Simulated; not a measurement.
# Co2F6Rb2, PBE +U: a self-consistent calculation at fixed positions

Program: an electronic-structure code (development build), plane waves with its own PAW datasets. The cell is a known structure type with other elements put in, at an estimated volume. It was generated, and needn't be a real material.

## Input

Lengths are in Å, energies in eV and positions fractional. Keys for the starting density, mixing and convergence are left out.

```yaml
crystal:
  lattice:
    - [0.0, 4.05760247, 4.05760247]
    - [4.05760247, 0.0, 4.05760247]
    - [4.05760247, 4.05760247, 0.0]
  symmetry: { detect: false, time_reversal: true }
  atoms:
    - { symbol: Co, position: [0.0, 0.0, 0.0], spin: 3.0 }
    - { symbol: Co, position: [0.5, 0.5, 0.5], spin: -3.0 }
    - { symbol: F, position: [0.75, 0.25, 0.25] }
    - { symbol: F, position: [0.25, 0.75, 0.75] }
    - { symbol: F, position: [0.25, 0.75, 0.25] }
    - { symbol: F, position: [0.75, 0.25, 0.75] }
    - { symbol: F, position: [0.25, 0.25, 0.75] }
    - { symbol: F, position: [0.75, 0.75, 0.25] }
    - { symbol: Rb, position: [0.25, 0.25, 0.25] }
    - { symbol: Rb, position: [0.75, 0.75, 0.75] }
kpoints:
  mp_grid: { grid: [4, 4, 4], shift: [0.0, 0.0, 0.0] }
magnetization:
  spin_polarized: true
scf:
  occupations: { method: fermi_dirac, width: 0.0163 }
hamiltonian:
  pseudopotentials: { kind: paw }
  xc: pbe
  hubbard:
    projectors: all-electron-ortho-atomic
    sites: [{ species: Co, l: d, u_eff: 5.7 }]
basis:
  ecutwfc: 420
```

## Result

- Free energy: -21640.5243 eV per cell, -2164.0524 eV per atom (its zero depends on the PAW datasets)
- Energy extrapolated to zero smearing: -21640.5243 eV per cell
- Valence electrons: 94
- k-points at the start of the run: 36
- Spin: collinear
- Total spin moment of the cell: about 0.0 μB

Electrons near each atom are the smooth valence density's integral over a sphere (radii in Å: Co 1.39, F 0.96, Rb 1.40). The spheres may overlap, only waves up to 11 Å⁻¹ are summed, and the values aren't ionic charges. The spin moments are the program's own, from other spheres that don't overlap.

| Atom | Electrons | Spin moment, μB |
|---|---|---|
| Co 1 | 16.49 | 2.62 |
| Co 2 | 16.49 | -2.62 |
| F 3 | 6.75 | 0.00 |
| F 4 | 6.75 | 0.00 |
| F 5 | 6.75 | 0.00 |
| F 6 | 6.75 | 0.00 |
| F 7 | 6.75 | 0.00 |
| F 8 | 6.75 | 0.00 |
| Rb 9 | 7.53 | 0.00 |
| Rb 10 | 7.53 | 0.00 |

Long-wave Fourier components of the smooth valence density, as its integral over the cell times exp(-iG·r), in electrons:

| h k l | d, Å | Re | Im |
|---|---|---|---|
| 0 1 1 | 4.058 | 28.9 | 0.00 |
| 1 0 1 | 4.058 | 28.9 | 0.00 |
| 1 1 0 | 4.058 | 28.9 | 0.00 |
| 0 1 -1 | 2.869 | 21.4 | 0.00 |
| 1 0 -1 | 2.869 | 21.3 | 0.00 |
| 1 1 2 | 2.869 | 21.3 | 0.00 |
| 1 2 1 | 2.869 | 21.3 | 0.00 |
| 1 -1 0 | 2.869 | 21.3 | 0.00 |
| 2 1 1 | 2.869 | 21.3 | 0.00 |
| 0 1 2 | 2.447 | -0.08 | 0.00 |
| 0 2 1 | 2.447 | 0.08 | 0.00 |
| 1 0 2 | 2.447 | -0.04 | 0.00 |
| 1 1 -1 | 2.447 | -0.04 | 0.00 |
| 1 2 0 | 2.447 | 0.04 | 0.00 |

This state isn't known to be the ground state.
